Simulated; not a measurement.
# Hf4Si4Mn4, PBEsol: a self-consistent calculation at fixed positions

Program: an electronic-structure code (development build), plane waves with its own PAW datasets. The cell is a known structure type with other elements put in, at an estimated volume. It was generated, and needn't be a real material.

## Input

Lengths are in Å, energies in eV and positions fractional. Keys for the starting density, mixing and convergence are left out.

```yaml
crystal:
  lattice:
    - [6.44994213, 0.0, 0.0]
    - [0.0, 3.80320803, 0.0]
    - [0.0, 0.0, 7.42676001]
  atoms:
    - { symbol: Hf, position: [0.0274, 0.25, 0.1815] }
    - { symbol: Hf, position: [0.4726, 0.75, 0.6815] }
    - { symbol: Hf, position: [0.5274, 0.25, 0.3185] }
    - { symbol: Hf, position: [0.9726, 0.75, 0.8185] }
    - { symbol: Si, position: [0.7645, 0.25, 0.6312] }
    - { symbol: Si, position: [0.7355, 0.75, 0.1312] }
    - { symbol: Si, position: [0.2645, 0.25, 0.8688] }
    - { symbol: Si, position: [0.2355, 0.75, 0.3688] }
    - { symbol: Mn, position: [0.1426, 0.25, 0.559] }
    - { symbol: Mn, position: [0.3574, 0.75, 0.059] }
    - { symbol: Mn, position: [0.6426, 0.25, 0.941] }
    - { symbol: Mn, position: [0.8574, 0.75, 0.441] }
kpoints:
  mp_grid: { grid: [3, 5, 3], shift: [0.0, 0.0, 0.0] }
magnetization:
  spin_polarized: false
scf:
  occupations: { method: tetrahedron }
  lower_state_search: "off"
hamiltonian:
  pseudopotentials: { kind: paw }
  xc: pbesol
basis:
  ecutwfc: 420
```

## Result

- Free energy: -80360.6365 eV per cell, -6696.7197 eV per atom (its zero depends on the PAW datasets)
- Valence electrons: 180
- k-points at the start of the run: 12
- Spin: not polarised

Electrons near each atom are the smooth valence density's integral over a sphere (radii in Å: Hf 1.40, Si 1.40, Mn 1.40). The spheres may overlap, only waves up to 11 Å⁻¹ are summed, and the values aren't ionic charges.

| Atom | Electrons |
|---|---|
| Hf 1 | 24.09 |
| Hf 2 | 24.09 |
| Hf 3 | 24.09 |
| Hf 4 | 24.09 |
| Si 5 | 3.87 |
| Si 6 | 3.87 |
| Si 7 | 3.87 |
| Si 8 | 3.87 |
| Mn 9 | 14.83 |
| Mn 10 | 14.83 |
| Mn 11 | 14.83 |
| Mn 12 | 14.83 |

Long-wave Fourier components of the smooth valence density, as its integral over the cell times exp(-iG·r), in electrons:

| h k l | d, Å | Re | Im |
|---|---|---|---|
| 1 0 1 | 4.870 | 5.29 | 0.00 |
| 1 0 -1 | 4.870 | 5.29 | 0.00 |
| 0 0 2 | 3.713 | -17.3 | 0.00 |
| 0 1 1 | 3.385 | -47.4 | 0.00 |
| 0 1 -1 | 3.385 | 47.4 | 0.00 |
| 2 0 0 | 3.225 | 53.6 | 0.00 |
| 1 0 2 | 3.218 | -27.2 | 0.00 |
| 1 0 -2 | 3.218 | 27.2 | 0.00 |
| 1 1 1 | 2.997 | 22.5 | 0.00 |
| 1 1 -1 | 2.997 | 22.5 | 0.00 |
| 1 -1 1 | 2.997 | -22.5 | 0.00 |
| 1 -1 -1 | 2.997 | -22.5 | 0.00 |
| 2 0 1 | 2.958 | -7.09 | 0.00 |
| 2 0 -1 | 2.958 | 7.09 | 0.00 |

This state isn't known to be the ground state.
